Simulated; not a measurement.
# F6Ni2Na2, PBE +U: a self-consistent calculation at fixed positions

Program: an electronic-structure code (development build), plane waves with its own PAW datasets. The cell is a known structure type with other elements put in, at an estimated volume. It was generated, and needn't be a real material.

## Input

Lengths are in Å, energies in eV and positions fractional. Keys for the starting density, mixing and convergence are left out.

```yaml
crystal:
  lattice:
    - [-0.35101008, 5.44854544, 0.0]
    - [2.55032062, 2.72427272, 4.01193401]
    - [2.55032062, 2.72427272, -4.01193401]
  atoms:
    - { symbol: F, position: [0.963, 0.239, 0.239] }
    - { symbol: F, position: [0.037, 0.761, 0.761] }
    - { symbol: F, position: [0.5, 0.2305, 0.7695] }
    - { symbol: F, position: [0.5, 0.7695, 0.2305] }
    - { symbol: F, position: [0.442, 0.278, 0.278] }
    - { symbol: F, position: [0.558, 0.722, 0.722] }
    - { symbol: Ni, position: [0.5, 0.5, 0.5], spin: 2.0 }
    - { symbol: Na, position: [0.0, 0.2516, 0.7484] }
    - { symbol: Na, position: [0.0, 0.7484, 0.2516] }
    - { symbol: Ni, position: [0.5, 0.0, 0.0], spin: 2.0 }
kpoints:
  mp_grid: { grid: [5, 4, 4], shift: [0.5, 0.5, 0.5] }
magnetization:
  spin_polarized: true
scf:
  occupations: { method: fermi_dirac }
hamiltonian:
  pseudopotentials: { kind: paw }
  xc: pbe
  hubbard:
    projectors: all-electron-ortho-atomic
    sites:
      - { species: Ni, l: d, u_eff: 1.56 }
      - { species: F, l: p, u_eff: 0.0 }
    v: [{ species: [Ni, F], l: [d, p], v: 0.46, r_cut: 2.219 }]
basis:
  ecutwfc: 420
```

## Result

- Free energy: -19505.8565 eV per cell, -1950.5857 eV per atom (its zero depends on the PAW datasets)
- Energy extrapolated to zero smearing: -19505.8565 eV per cell
- Valence electrons: 96
- k-points at the start of the run: 26
- Spin: collinear
- Total spin moment of the cell: about 0.0 μB

Electrons near each atom are the smooth valence density's integral over a sphere (radii in Å: F 0.96, Ni 1.38, Na 1.40). The spheres may overlap, only waves up to 11 Å⁻¹ are summed, and the values aren't ionic charges. The spin moments are the program's own, from other spheres that don't overlap.

| Atom | Electrons | Spin moment, μB |
|---|---|---|
| F 1 | 6.74 | 0.00 |
| F 2 | 6.74 | 0.00 |
| F 3 | 6.74 | 0.00 |
| F 4 | 6.74 | 0.00 |
| F 5 | 6.77 | 0.00 |
| F 6 | 6.77 | 0.00 |
| Ni 7 | 18.21 | -1.53 |
| Na 8 | 8.11 | 0.00 |
| Na 9 | 8.11 | 0.00 |
| Ni 10 | 18.31 | 1.53 |

Long-wave Fourier components of the smooth valence density, as the integral over the cell of the density times exp(-iG·r), in electrons:

| h k l | d, Å | Re | Im |
|---|---|---|---|
| 1 0 1 | 4.508 | -0.30 | 0.00 |
| 1 1 0 | 4.508 | -0.30 | 0.00 |
| 0 0 1 | 4.503 | 0.06 | 0.00 |
| 0 1 0 | 4.503 | 0.06 | 0.00 |
| 0 1 -1 | 4.012 | 28.0 | 0.00 |
| 1 0 0 | 3.980 | -27.1 | 0.00 |
| 1 1 1 | 3.732 | -26.2 | 0.00 |
| 1 1 -1 | 2.825 | -28.3 | 0.00 |
| 1 -1 1 | 2.825 | -28.3 | 0.00 |
| 1 0 2 | 2.732 | -27.6 | 0.00 |
| 1 2 0 | 2.732 | -27.6 | 0.00 |
| 2 1 1 | 2.724 | 30.6 | 0.00 |
| 0 1 1 | 2.720 | 28.7 | 0.00 |
| 1 2 -1 | 2.401 | 4.85 | 0.00 |

This state isn't known to be the ground state.
